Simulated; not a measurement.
# S8Ni4Cd2Ge2, a composed functional: a self-consistent calculation at fixed positions

Program: an electronic-structure code (development build), plane waves with its own PAW datasets. The cell is a known structure type with other elements put in, then strained and with its atoms displaced. It was generated, and needn't be a real material.

## Input

Lengths are in Å, energies in eV and positions fractional. Keys for the starting density, mixing and convergence are left out.

```yaml
crystal:
  lattice:
    - [7.64481, -0.013861, -0.017047]
    - [-0.011813, 6.528687, 0.015403]
    - [-0.01396, 0.014801, 6.29608]
  atoms:
    - { symbol: S, position: [0.226019, 0.364288, 0.347008] }
    - { symbol: S, position: [0.2662, 0.64029, 0.882937] }
    - { symbol: S, position: [0.778133, 0.338766, 0.390582] }
    - { symbol: S, position: [0.708776, 0.652893, 0.836366] }
    - { symbol: S, position: [0.01402, 0.213913, 0.834187] }
    - { symbol: S, position: [0.498511, 0.835003, 0.360587] }
    - { symbol: Ni, position: [0.275896, 0.313929, 0.977602] }
    - { symbol: Ni, position: [0.251358, 0.675962, 0.528021] }
    - { symbol: Ni, position: [0.737667, 0.335319, 0.021147] }
    - { symbol: Ni, position: [0.749554, 0.709861, 0.502291] }
    - { symbol: S, position: [0.980787, 0.841145, 0.396852] }
    - { symbol: S, position: [0.471182, 0.139524, 0.888713] }
    - { symbol: Cd, position: [0.025176, 0.887339, 0.989365] }
    - { symbol: Cd, position: [0.512281, 0.141065, 0.486735] }
    - { symbol: Ge, position: [0.022712, 0.204294, 0.511632] }
    - { symbol: Ge, position: [0.492249, 0.826648, 0.000223] }
kpoints:
  mp_grid: { grid: [3, 3, 3], shift: [0.0, 0.5, 0.5] }
magnetization:
  spin_polarized: false
scf:
  occupations: { method: gaussian, width: 0.0673 }
  lower_state_search: "off"
hamiltonian:
  pseudopotentials: { kind: paw }
  xc: { exchange: r2scan, correlation: pbe }
basis:
  ecutwfc: 500
```

## Result

- Free energy: -55769.2245 eV per cell, -3485.5765 eV per atom (its zero depends on the PAW datasets)
- Energy extrapolated to zero smearing: -55769.2032 eV per cell
- Valence electrons: 188
- k-points at the start of the run: 14
- Spin: not polarised

Electrons near each atom are the smooth valence density's integral over a sphere (radii in Å: S 1.32, Ni 1.38, Cd 1.40, Ge 1.40). The spheres may overlap, only waves up to 11 Å⁻¹ are summed, and the values aren't ionic charges.

| Atom | Electrons |
|---|---|
| S 1 | 5.50 |
| S 2 | 5.57 |
| S 3 | 5.50 |
| S 4 | 5.47 |
| S 5 | 5.71 |
| S 6 | 5.68 |
| Ni 7 | 18.15 |
| Ni 8 | 17.52 |
| Ni 9 | 17.30 |
| Ni 10 | 17.94 |
| S 11 | 5.48 |
| S 12 | 5.80 |
| Cd 13 | 18.71 |
| Cd 14 | 18.96 |
| Ge 15 | 13.53 |
| Ge 16 | 13.37 |

Long-wave Fourier components of the smooth valence density, as its integral over the cell times exp(-iG·r), in electrons:

| h k l | d, Å | Re | Im |
|---|---|---|---|
| 1 0 0 | 7.645 | -4.72 | -4.76 |
| 0 1 0 | 6.529 | 5.18 | -2.03 |
| 0 0 1 | 6.296 | -1.30 | 4.93 |
| 1 -1 0 | 4.973 | 1.52 | -2.23 |
| 1 1 0 | 4.956 | -1.52 | 1.98 |
| 1 0 -1 | 4.871 | -4.21 | -8.56 |
| 1 0 1 | 4.849 | 9.59 | -3.50 |
| 0 1 1 | 4.543 | -2.50 | -14.8 |
| 0 1 -1 | 4.521 | 3.26 | -11.7 |
| 1 -1 -1 | 3.915 | 14.4 | -13.8 |
| 1 1 1 | 3.895 | 17.0 | -4.65 |
| 1 1 -1 | 3.893 | 16.1 | -5.20 |
| 1 -1 1 | 3.890 | 8.11 | -4.15 |
| 2 0 0 | 3.822 | -7.81 | -5.75 |

This state isn't known to be the ground state.
